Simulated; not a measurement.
# Li2GeMg, r2SCAN: a self-consistent calculation at fixed positions

Program: an electronic-structure code (development build), plane waves with its own PAW datasets. The cell is a known structure type with other elements put in, then strained and with its atoms displaced. It was generated, and needn't be a real material.

## Input

Lengths are in Å, energies in eV and positions fractional. Keys for the starting density, mixing and convergence are left out.

```yaml
crystal:
  lattice:
    - [0.004952, 3.238513, 3.238726]
    - [3.246496, 0.014819, 3.228859]
    - [3.247161, 3.229311, 0.014153]
  atoms:
    - { symbol: Li, position: [0.2644, 0.249948, 0.265345] }
    - { symbol: Li, position: [0.750299, 0.855898, 0.737355] }
    - { symbol: Ge, position: [0.469287, 0.629882, 0.465836] }
    - { symbol: Mg, position: [0.081786, 0.021469, 0.880632] }
kpoints:
  mp_grid: { grid: [5, 5, 5], shift: [0.5, 0.5, 0.5] }
magnetization:
  spin_polarized: false
scf:
  occupations: { method: methfessel_paxton, width: 0.1212 }
  lower_state_search: "off"
hamiltonian:
  pseudopotentials: { kind: paw }
  xc: r2scan
basis:
  ecutwfc: 500
```

## Result

- Free energy: -6639.9063 eV per cell, -1659.9766 eV per atom (its zero depends on the PAW datasets)
- Energy extrapolated to zero smearing: -6639.9062 eV per cell
- Valence electrons: 30
- k-points at the start of the run: 63
- Spin: not polarised

Electrons near each atom are the smooth valence density's integral over a sphere (radii in Å: Li 1.40, Ge 1.40, Mg 1.40). The spheres may overlap, only waves up to 11 Å⁻¹ are summed, and the values aren't ionic charges.

| Atom | Electrons |
|---|---|
| Li 1 | 2.91 |
| Li 2 | 2.83 |
| Ge 3 | 12.89 |
| Mg 4 | 8.92 |

Long-wave Fourier components of the smooth valence density, as its integral over the cell times exp(-iG·r), in electrons:

| h k l | d, Å | Re | Im |
|---|---|---|---|
| 1 1 1 | 3.746 | -3.15 | 5.48 |
| 1 0 0 | 3.738 | -4.22 | -5.92 |
| 0 0 1 | 3.724 | -5.45 | 2.97 |
| 0 1 0 | 3.723 | 1.49 | 6.51 |
| 0 1 1 | 3.244 | 10.7 | -0.25 |
| 1 1 0 | 3.227 | 10.6 | -8.95 |
| 1 0 1 | 3.226 | 12.5 | 5.95 |
| 2 1 1 | 2.290 | 16.4 | -5.52 |
| 1 1 2 | 2.290 | 14.8 | 1.90 |
| 1 2 1 | 2.289 | 10.9 | -9.48 |
| 1 0 -1 | 2.286 | 13.0 | -6.20 |
| 1 -1 0 | 2.286 | 12.8 | 5.24 |
| 0 1 -1 | 2.273 | 10.7 | -12.6 |
| 1 2 2 | 1.957 | 1.48 | 8.85 |

This state isn't known to be the ground state.
